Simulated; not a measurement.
# NaVO3, a composed functional: a self-consistent calculation at fixed positions

Program: an electronic-structure code (development build), plane waves with its own PAW datasets. The cell is a known structure type with other elements put in, at an estimated volume. It was generated, and needn't be a real material.

## Input

Lengths are in Å, energies in eV and positions fractional. Keys for the starting density, mixing and convergence are left out.

```yaml
crystal:
  lattice:
    - [3.885455, 0.0, 0.0]
    - [0.0, 3.885455, 0.0]
    - [0.0, 0.0, 3.885455]
  atoms:
    - { symbol: Na, position: [0.0, 0.0, 0.0] }
    - { symbol: V, position: [0.5, 0.5, 0.5], spin: 2.0 }
    - { symbol: O, position: [0.5, 0.5, 0.0] }
    - { symbol: O, position: [0.0, 0.5, 0.5] }
    - { symbol: O, position: [0.5, 0.0, 0.5] }
kpoints:
  mp_grid: { grid: [5, 5, 5], shift: [0, 0, 0] }
magnetization:
  spin_polarized: true
scf:
  occupations: { method: cold, width: 0.1879 }
hamiltonian:
  pseudopotentials: { kind: paw }
  xc: { exchange: pbe, correlation: pbe, exx: { coeff: 0.35 } }
basis:
  ecutwfc: 420
```

## Result

- Free energy: -6101.4433 eV per cell, -1220.2887 eV per atom (its zero depends on the PAW datasets)
- Energy extrapolated to zero smearing: -6101.4433 eV per cell
- Valence electrons: 40
- k-points at the start of the run: 10
- Spin: collinear, with every site's spin moment under 0.01 μB

Electrons near each atom are the smooth valence density's integral over a sphere (radii in Å: Na 1.40, V 1.40, O 0.95). The spheres may overlap, only waves up to 11 Å⁻¹ are summed, and the values aren't ionic charges.

| Atom | Electrons |
|---|---|
| Na 1 | 8.20 |
| V 2 | 12.94 |
| O 3 | 5.68 |
| O 4 | 5.68 |
| O 5 | 5.68 |

Long-wave Fourier components of the smooth valence density, as the integral over the cell of the density times exp(-iG·r), in electrons:

| h k l | d, Å | Re | Im |
|---|---|---|---|
| 0 0 1 | 3.885 | -7.13 | 0.00 |
| 0 1 0 | 3.885 | -7.13 | 0.00 |
| 1 0 0 | 3.885 | -7.13 | 0.00 |
| 0 1 1 | 2.747 | 9.59 | 0.00 |
| 0 1 -1 | 2.747 | 9.59 | 0.00 |
| 1 0 1 | 2.747 | 9.59 | 0.00 |
| 1 0 -1 | 2.747 | 9.59 | 0.00 |
| 1 1 0 | 2.747 | 9.59 | 0.00 |
| 1 -1 0 | 2.747 | 9.59 | 0.00 |
| 1 1 1 | 2.243 | 9.99 | 0.00 |
| 1 1 -1 | 2.243 | 9.99 | 0.00 |
| 1 -1 1 | 2.243 | 9.99 | 0.00 |
| 1 -1 -1 | 2.243 | 9.99 | 0.00 |
| 0 0 2 | 1.943 | 19.2 | 0.00 |

This state isn't known to be the ground state. A hybrid can settle in a wrong state on a partly filled d or f shell, so these values are doubtful.
